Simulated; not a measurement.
# Gd2Br6, PBE: a self-consistent calculation at fixed positions

Program: an electronic-structure code (development build), plane waves with its own PAW datasets. The cell is a known structure type with other elements put in, then strained and with its atoms displaced. It was generated, and needn't be a real material.

## Input

Lengths are in Å, energies in eV and positions fractional. Keys for the starting density, mixing and convergence are left out.

```yaml
crystal:
  lattice:
    - [7.75134, 0.095154, -0.033855]
    - [-3.793264, 6.876467, 0.22558]
    - [-0.018875, 0.134323, 4.154342]
  atoms:
    - { symbol: Gd, position: [0.342563, 0.673253, 0.242618] }
    - { symbol: Gd, position: [0.674147, 0.333291, 0.725896] }
    - { symbol: Br, position: [0.385382, 0.292864, 0.248038] }
    - { symbol: Br, position: [0.082, 0.381657, 0.767587] }
    - { symbol: Br, position: [0.692968, 0.081323, 0.245941] }
    - { symbol: Br, position: [0.610053, 0.693545, 0.757382] }
    - { symbol: Br, position: [0.92083, 0.614922, 0.240936] }
    - { symbol: Br, position: [0.301085, 0.907781, 0.750623] }
kpoints:
  mp_grid: { grid: [3, 3, 4], shift: [0.0, 0.5, 0.5] }
magnetization:
  spin_polarized: false
scf:
  occupations: { method: fermi_dirac }
  lower_state_search: "off"
hamiltonian:
  pseudopotentials: { kind: paw }
  xc: pbe
basis:
  ecutwfc: 420
```

## Result

- Free energy: -35362.8339 eV per cell, -4420.3542 eV per atom (its zero depends on the PAW datasets)
- Energy extrapolated to zero smearing: -35361.9792 eV per cell
- Valence electrons: 78
- k-points at the start of the run: 18
- Spin: not polarised

Electrons near each atom are the smooth valence density's integral over a sphere (radii in Å: Gd 1.40, Br 1.40). The spheres may overlap, only waves up to 11 Å⁻¹ are summed, and the values aren't ionic charges.

| Atom | Electrons |
|---|---|
| Gd 1 | 15.73 |
| Gd 2 | 15.72 |
| Br 3 | 6.10 |
| Br 4 | 6.10 |
| Br 5 | 6.12 |
| Br 6 | 6.13 |
| Br 7 | 6.11 |
| Br 8 | 6.12 |

Long-wave Fourier components of the smooth valence density, as its integral over the cell times exp(-iG·r), in electrons:

| h k l | d, Å | Re | Im |
|---|---|---|---|
| 0 1 0 | 6.912 | -17.5 | 0.40 |
| 1 0 0 | 6.832 | -18.4 | 0.52 |
| 1 -1 0 | 6.690 | -18.9 | 0.45 |
| 0 0 1 | 4.148 | -0.24 | -0.16 |
| 1 1 0 | 4.004 | 15.7 | -1.98 |
| 1 -2 0 | 3.919 | 15.7 | 0.10 |
| 2 -1 0 | 3.875 | 15.5 | -2.04 |
| 0 1 1 | 3.659 | 15.0 | 1.27 |
| 1 -1 -1 | 3.589 | -13.4 | 2.74 |
| 1 0 1 | 3.581 | -13.7 | -0.86 |
| 1 0 -1 | 3.512 | 15.2 | -3.15 |
| 1 -1 1 | 3.466 | 14.4 | 1.86 |
| 0 1 -1 | 3.463 | -14.2 | 2.68 |
| 0 2 0 | 3.456 | -14.1 | 0.28 |

This state isn't known to be the ground state.
